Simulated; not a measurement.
# Ba5Cd2Sb4S2, a composed functional: a self-consistent calculation at fixed positions

Program: an electronic-structure code (development build), plane waves with its own PAW datasets. The cell is a known structure type with other elements put in, then strained and with its atoms displaced. It was generated, and needn't be a real material.

## Input

Lengths are in Å, energies in eV and positions fractional. Keys for the starting density, mixing and convergence are left out.

```yaml
crystal:
  lattice:
    - [0.094205, 5.109352, -0.065043]
    - [8.800138, -2.389823, -0.080564]
    - [-0.188761, 2.667078, -9.22871]
  atoms:
    - { symbol: Ba, position: [0.06205, 0.350328, 0.279607] }
    - { symbol: Ba, position: [0.960124, 0.644658, 0.712437] }
    - { symbol: Ba, position: [0.342939, 0.952398, 0.333482] }
    - { symbol: Ba, position: [0.691985, 0.067076, 0.642144] }
    - { symbol: Ba, position: [0.016469, 0.044421, 0.999563] }
    - { symbol: Cd, position: [0.228627, 0.388825, 0.875454] }
    - { symbol: Cd, position: [0.717317, 0.613877, 0.135663] }
    - { symbol: Sb, position: [0.322621, 0.717902, 0.980214] }
    - { symbol: Sb, position: [0.642572, 0.271644, 0.028593] }
    - { symbol: Sb, position: [0.416405, 0.334764, 0.582162] }
    - { symbol: Sb, position: [0.616779, 0.632797, 0.415247] }
    - { symbol: S, position: [0.09023, 0.928408, 0.699161] }
    - { symbol: S, position: [0.868634, 0.020371, 0.297971] }
kpoints:
  mp_grid: { grid: [4, 2, 2], shift: [0.5, 0.5, 0.5] }
magnetization:
  spin_polarized: false
scf:
  occupations: { method: fermi_dirac, width: 0.124 }
  lower_state_search: "off"
hamiltonian:
  pseudopotentials: { kind: paw }
  xc: { exchange: r2scan, correlation: pbesol }
basis:
  ecutwfc: 500
```

## Result

- Free energy: -74292.4480 eV per cell, -5714.8037 eV per atom (its zero depends on the PAW datasets)
- Energy extrapolated to zero smearing: -74292.4416 eV per cell
- Valence electrons: 162
- k-points at the start of the run: 8
- Spin: not polarised

Electrons near each atom are the smooth valence density's integral over a sphere (radii in Å: Ba 1.40, Cd 1.40, Sb 1.40, S 1.32). The spheres may overlap, only waves up to 11 Å⁻¹ are summed, and the values aren't ionic charges.

| Atom | Electrons |
|---|---|
| Ba 1 | 7.38 |
| Ba 2 | 7.47 |
| Ba 3 | 7.51 |
| Ba 4 | 7.42 |
| Ba 5 | 7.48 |
| Cd 6 | 18.72 |
| Cd 7 | 18.74 |
| Sb 8 | 13.12 |
| Sb 9 | 13.24 |
| Sb 10 | 13.15 |
| Sb 11 | 13.16 |
| S 12 | 5.61 |
| S 13 | 5.68 |

Long-wave Fourier components of the smooth valence density, as its integral over the cell times exp(-iG·r), in electrons:

| h k l | d, Å | Re | Im |
|---|---|---|---|
| 0 0 1 | 9.196 | 21.3 | -2.71 |
| 0 1 0 | 8.843 | -25.6 | -3.32 |
| 0 1 -1 | 6.418 | -25.0 | -1.28 |
| 0 1 1 | 6.331 | 2.11 | -0.82 |
| 1 0 1 | 4.809 | 34.9 | 0.49 |
| 1 0 0 | 4.760 | -14.0 | 0.44 |
| 1 -1 1 | 4.728 | -16.0 | 2.06 |
| 1 -1 0 | 4.664 | 24.6 | -0.35 |
| 0 0 2 | 4.598 | 15.7 | -2.25 |
| 0 2 0 | 4.421 | -6.37 | -4.91 |
| 0 1 -2 | 4.102 | -7.19 | -2.89 |
| 0 1 2 | 4.057 | -7.53 | -6.46 |
| 0 2 -1 | 4.006 | 8.01 | 1.49 |
| 0 2 1 | 3.964 | -33.2 | -5.01 |

This state isn't known to be the ground state.
